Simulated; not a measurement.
# Ir4Mg2Si2S8, PBE: a self-consistent calculation at fixed positions

Program: an electronic-structure code (development build), plane waves with its own PAW datasets. The cell is a known structure type with other elements put in, then strained and with its atoms displaced. It was generated, and needn't be a real material.

## Input

Lengths are in Å, energies in eV and positions fractional. Keys for the starting density, mixing and convergence are left out.

```yaml
crystal:
  lattice:
    - [7.603821, 0.050093, 0.080562]
    - [0.043106, 6.476474, 0.050411]
    - [0.066502, 0.048358, 6.258661]
  atoms:
    - { symbol: Ir, position: [0.246645, 0.163459, 0.350445] }
    - { symbol: Ir, position: [0.256329, 0.837942, 0.836669] }
    - { symbol: Ir, position: [0.756185, 0.168732, 0.334807] }
    - { symbol: Ir, position: [0.761593, 0.822887, 0.842885] }
    - { symbol: Mg, position: [0.995321, 0.359949, 0.838282] }
    - { symbol: Mg, position: [0.50089, 0.642031, 0.350938] }
    - { symbol: Si, position: [0.001607, 0.686802, 0.332837] }
    - { symbol: Si, position: [0.502773, 0.331921, 0.836019] }
    - { symbol: S, position: [0.001245, 0.368808, 0.461138] }
    - { symbol: S, position: [0.498802, 0.644519, 0.961562] }
    - { symbol: S, position: [0.012912, 0.675851, 0.003892] }
    - { symbol: S, position: [0.490658, 0.320165, 0.488997] }
    - { symbol: S, position: [0.26829, 0.166405, 0.966506] }
    - { symbol: S, position: [0.240343, 0.822046, 0.464294] }
    - { symbol: S, position: [0.738625, 0.174843, 0.938729] }
    - { symbol: S, position: [0.759022, 0.821231, 0.452642] }
kpoints:
  mp_grid: { grid: [3, 3, 3], shift: [0.0, 0.0, 0.0] }
magnetization:
  spin_polarized: false
scf:
  occupations: { method: fermi_dirac }
  lower_state_search: "off"
hamiltonian:
  pseudopotentials: { kind: paw }
  xc: pbe
basis:
  ecutwfc: 420
```

## Result

- Free energy: -60078.7672 eV per cell, -3754.9229 eV per atom (its zero depends on the PAW datasets)
- Energy extrapolated to zero smearing: -60078.5655 eV per cell
- Valence electrons: 144
- k-points at the start of the run: 14
- Spin: not polarised

Electrons near each atom are the smooth valence density's integral over a sphere (radii in Å: Ir 1.40, Mg 1.40, Si 1.40, S 1.32). The spheres may overlap, only waves up to 11 Å⁻¹ are summed, and the values aren't ionic charges.

| Atom | Electrons |
|---|---|
| Ir 1 | 16.03 |
| Ir 2 | 16.08 |
| Ir 3 | 15.88 |
| Ir 4 | 15.93 |
| Mg 5 | 9.22 |
| Mg 6 | 9.31 |
| Si 7 | 4.02 |
| Si 8 | 3.87 |
| S 9 | 5.59 |
| S 10 | 5.59 |
| S 11 | 5.76 |
| S 12 | 5.68 |
| S 13 | 5.61 |
| S 14 | 5.69 |
| S 15 | 5.59 |
| S 16 | 5.61 |

Long-wave Fourier components of the smooth valence density, as its integral over the cell times exp(-iG·r), in electrons:

| h k l | d, Å | Re | Im |
|---|---|---|---|
| 1 0 0 | 7.602 | 1.08 | -0.45 |
| 0 1 0 | 6.476 | 13.9 | 0.96 |
| 0 0 1 | 6.257 | -1.09 | 0.53 |
| 1 1 0 | 4.962 | 0.22 | -8.30 |
| 1 -1 0 | 4.898 | 0.12 | 5.05 |
| 1 0 1 | 4.882 | 6.13 | 8.76 |
| 1 0 -1 | 4.782 | 5.46 | -5.84 |
| 0 1 1 | 4.534 | -22.3 | 15.0 |
| 0 1 -1 | 4.466 | 22.4 | 15.5 |
| 1 1 1 | 3.937 | -2.61 | -5.04 |
| 1 -1 1 | 3.861 | -3.33 | -7.02 |
| 1 -1 -1 | 3.853 | -5.89 | 5.33 |
| 1 1 -1 | 3.840 | -4.20 | 7.18 |
| 2 0 0 | 3.801 | -29.0 | 3.55 |

This state isn't known to be the ground state.
